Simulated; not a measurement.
# Pb4Te2O9, r2SCAN: a self-consistent calculation at fixed positions

Program: an electronic-structure code (development build), plane waves with its own PAW datasets. The cell is a crystal's, with a point defect. It was generated, and needn't be a real material.

## Input

Lengths are in Å, energies in eV and positions fractional. Keys for the starting density, mixing and convergence are left out.

```yaml
crystal:
  lattice:
    - [0.12209, 5.746216, -0.132225]
    - [6.42536, -2.733166, -0.00242]
    - [-2.216933, 2.967155, -6.342619]
  atoms:
    - { symbol: Pb, position: [0.282624, 0.391273, 0.825464] }
    - { symbol: Pb, position: [0.314658, 0.898949, 0.301184] }
    - { symbol: Pb, position: [0.599478, 0.045609, 0.839311] }
    - { symbol: Pb, position: [0.613854, 0.51849, 0.301029] }
    - { symbol: Te, position: [0.960008, 0.769737, 0.822408] }
    - { symbol: Te, position: [0.975322, 0.232128, 0.330392] }
    - { symbol: O, position: [0.680184, 0.521034, 0.969214] }
    - { symbol: O, position: [0.232929, 0.909893, 0.696923] }
    - { symbol: O, position: [0.964704, 0.387158, 0.195394] }
    - { symbol: O, position: [0.105372, 0.490794, 0.560899] }
    - { symbol: O, position: [0.848143, 0.99528, 0.080875] }
    - { symbol: O, position: [0.587929, 0.214745, 0.431958] }
    - { symbol: O, position: [0.216509, 0.739788, 0.917844] }
    - { symbol: O, position: [0.289892, 0.193017, 0.156927] }
    - { symbol: O, position: [0.7511, 0.70798, 0.682556] }
kpoints:
  mp_grid: { grid: [4, 3, 3], shift: [0.5, 0.0, 0.0] }
magnetization:
  spin_polarized: false
scf:
  occupations: { method: gaussian, width: 0.0654 }
  lower_state_search: "off"
hamiltonian:
  pseudopotentials: { kind: paw }
  xc: r2scan
basis:
  ecutwfc: 500
```

## Result

- Free energy: -66779.6561 eV per cell, -4451.9771 eV per atom (its zero depends on the PAW datasets)
- Energy extrapolated to zero smearing: -66779.6561 eV per cell
- Valence electrons: 142
- k-points at the start of the run: 18
- Spin: not polarised

Electrons near each atom are the smooth valence density's integral over a sphere (radii in Å: Pb 1.40, Te 1.40, O 0.95). The spheres may overlap, only waves up to 11 Å⁻¹ are summed, and the values aren't ionic charges.

| Atom | Electrons |
|---|---|
| Pb 1 | 11.78 |
| Pb 2 | 11.81 |
| Pb 3 | 11.85 |
| Pb 4 | 11.91 |
| Te 5 | 16.05 |
| Te 6 | 15.39 |
| O 7 | 5.59 |
| O 8 | 6.01 |
| O 9 | 5.88 |
| O 10 | 5.71 |
| O 11 | 5.83 |
| O 12 | 5.72 |
| O 13 | 5.72 |
| O 14 | 5.90 |
| O 15 | 5.89 |

Long-wave Fourier components of the smooth valence density, as its integral over the cell times exp(-iG·r), in electrons:

| h k l | d, Å | Re | Im |
|---|---|---|---|
| 0 0 1 | 6.295 | 9.33 | -0.25 |
| 0 1 0 | 6.114 | -0.76 | -2.24 |
| 0 1 -1 | 5.367 | 31.0 | 5.82 |
| 1 0 0 | 5.082 | 7.71 | -2.46 |
| 1 -1 1 | 5.039 | 16.5 | 0.87 |
| 1 0 1 | 4.722 | 3.61 | 2.58 |
| 1 -1 0 | 4.449 | -2.68 | -8.26 |
| 0 1 1 | 3.800 | -20.6 | 9.21 |
| 1 -1 2 | 3.564 | -2.42 | -3.39 |
| 1 1 0 | 3.526 | -2.86 | -1.49 |
| 1 0 -1 | 3.470 | -2.65 | 0.49 |
| 1 -2 1 | 3.382 | 8.14 | 4.84 |
| 0 1 -2 | 3.277 | -6.35 | -2.65 |
| 0 2 -1 | 3.199 | 7.29 | 3.37 |

This state isn't known to be the ground state.
